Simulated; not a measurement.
# TaCuN2, PBE: a self-consistent calculation at fixed positions

Program: an electronic-structure code (development build), plane waves with its own PAW datasets. The cell is strained, with displaced atoms. It was generated, and needn't be a real material.

## Input

Lengths are in Å, energies in eV and positions fractional. Keys for the starting density, mixing and convergence are left out.

```yaml
crystal:
  lattice:
    - [3.056219, -0.027791, -0.001517]
    - [-1.552177, 2.678081, -0.000191]
    - [0.013234, -1.778151, 5.712867]
  atoms:
    - { symbol: Ta, position: [0.536293, 0.032058, 0.513558] }
    - { symbol: Cu, position: [0.99926, 0.007408, 0.985054] }
    - { symbol: "N", position: [0.075144, 0.158955, 0.334107] }
    - { symbol: "N", position: [0.870553, 0.74985, 0.660377] }
kpoints:
  mp_grid: { grid: [7, 7, 3], shift: [0.5, 0.5, 0.0] }
magnetization:
  spin_polarized: false
scf:
  occupations: { method: fermi_dirac }
  lower_state_search: "off"
hamiltonian:
  pseudopotentials: { kind: paw }
  xc: pbe
basis:
  ecutwfc: 420
```

## Result

- Free energy: -17326.3538 eV per cell, -4331.5884 eV per atom (its zero depends on the PAW datasets)
- Energy extrapolated to zero smearing: -17326.3537 eV per cell
- Valence electrons: 42
- k-points at the start of the run: 74
- Spin: not polarised

Electrons near each atom are the smooth valence density's integral over a sphere (radii in Å: Ta 1.40, Cu 1.40, N 1.02). The spheres may overlap, only waves up to 11 Å⁻¹ are summed, and the values aren't ionic charges.

| Atom | Electrons |
|---|---|
| Ta 1 | 12.45 |
| Cu 2 | 18.75 |
| N 3 | 5.18 |
| N 4 | 5.39 |

Long-wave Fourier components of the smooth valence density, as its integral over the cell times exp(-iG·r), in electrons:

| h k l | d, Å | Re | Im |
|---|---|---|---|
| 0 0 1 | 5.712 | 2.27 | 2.40 |
| 0 0 2 | 2.856 | 17.0 | 1.50 |
| 1 -1 0 | 2.640 | 13.0 | 0.24 |
| 0 1 -1 | 2.632 | 12.0 | -0.12 |
| 1 0 0 | 2.599 | 13.1 | 2.19 |
| 1 -1 1 | 2.550 | 19.1 | 1.31 |
| 0 1 0 | 2.543 | 20.1 | -1.18 |
| 1 0 -1 | 2.515 | 18.9 | -1.88 |
| 1 -1 -1 | 2.268 | 12.1 | 0.33 |
| 0 1 -2 | 2.263 | 11.6 | -4.36 |
| 1 0 1 | 2.240 | 11.8 | -1.01 |
| 1 -1 2 | 2.107 | 3.48 | 3.93 |
| 0 1 1 | 2.103 | 3.81 | 0.30 |
| 1 0 -2 | 2.088 | 3.69 | -2.53 |

This state isn't known to be the ground state.
